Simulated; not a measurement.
# Cu4CdHo, r2SCAN: a self-consistent calculation at fixed positions

Program: an electronic-structure code (development build), plane waves with its own PAW datasets. The cell is strained, with displaced atoms. It was generated, and needn't be a real material.

## Input

Lengths are in Å, energies in eV and positions fractional. Keys for the starting density, mixing and convergence are left out.

```yaml
crystal:
  lattice:
    - [0.061928, 3.577014, 3.481762]
    - [3.661844, -0.140718, 3.684408]
    - [3.567216, 3.685033, -0.046091]
  atoms:
    - { symbol: Cu, position: [0.370468, 0.392067, 0.375333] }
    - { symbol: Cu, position: [0.889792, 0.368093, 0.365417] }
    - { symbol: Cu, position: [0.387688, 0.366935, 0.875839] }
    - { symbol: Cu, position: [0.376821, 0.867015, 0.376486] }
    - { symbol: Cd, position: [0.997029, 0.007128, 0.015438] }
    - { symbol: Ho, position: [0.744386, 0.738742, 0.75741] }
kpoints:
  mp_grid: { grid: [5, 4, 4], shift: [0.5, 0.0, 0.5] }
magnetization:
  spin_polarized: false
scf:
  occupations: { method: fermi_dirac }
  lower_state_search: standard
hamiltonian:
  pseudopotentials: { kind: paw }
  xc: r2scan
basis:
  ecutwfc: 500
```

## Result

- Free energy: -46122.2474 eV per cell, -7687.0412 eV per atom (its zero depends on the PAW datasets)
- Energy extrapolated to zero smearing: -46122.0390 eV per cell
- Valence electrons: 117
- k-points at the start of the run: 40
- Spin: not polarised

Electrons near each atom are the smooth valence density's integral over a sphere (radii in Å: Cu 1.40, Cd 1.40, Ho 1.40). The spheres may overlap, only waves up to 11 Å⁻¹ are summed, and the values aren't ionic charges.

| Atom | Electrons |
|---|---|
| Cu 1 | 18.68 |
| Cu 2 | 18.66 |
| Cu 3 | 18.65 |
| Cu 4 | 18.60 |
| Cd 5 | 18.82 |
| Ho 6 | 18.94 |

Long-wave Fourier components of the smooth valence density, as its integral over the cell times exp(-iG·r), in electrons:

| h k l | d, Å | Re | Im |
|---|---|---|---|
| 0 1 0 | 4.358 | -9.04 | -6.88 |
| 0 0 1 | 4.207 | -5.85 | -9.16 |
| 1 1 1 | 4.143 | -7.37 | 4.07 |
| 1 0 0 | 4.046 | -7.42 | -7.09 |
| 1 0 1 | 3.695 | -2.12 | -0.96 |
| 1 1 0 | 3.597 | 1.52 | -2.02 |
| 0 1 1 | 3.581 | 1.21 | -2.62 |
| 0 1 -1 | 2.670 | 24.6 | -1.17 |
| 1 2 1 | 2.594 | 24.2 | 1.97 |
| 1 -1 0 | 2.580 | 24.0 | 3.07 |
| 1 1 2 | 2.563 | 23.7 | 0.43 |
| 2 1 1 | 2.494 | 23.3 | 0.41 |
| 1 0 -1 | 2.485 | 23.4 | 5.67 |
| 1 -1 1 | 2.273 | 32.8 | 24.4 |

This state isn't known to be the ground state.
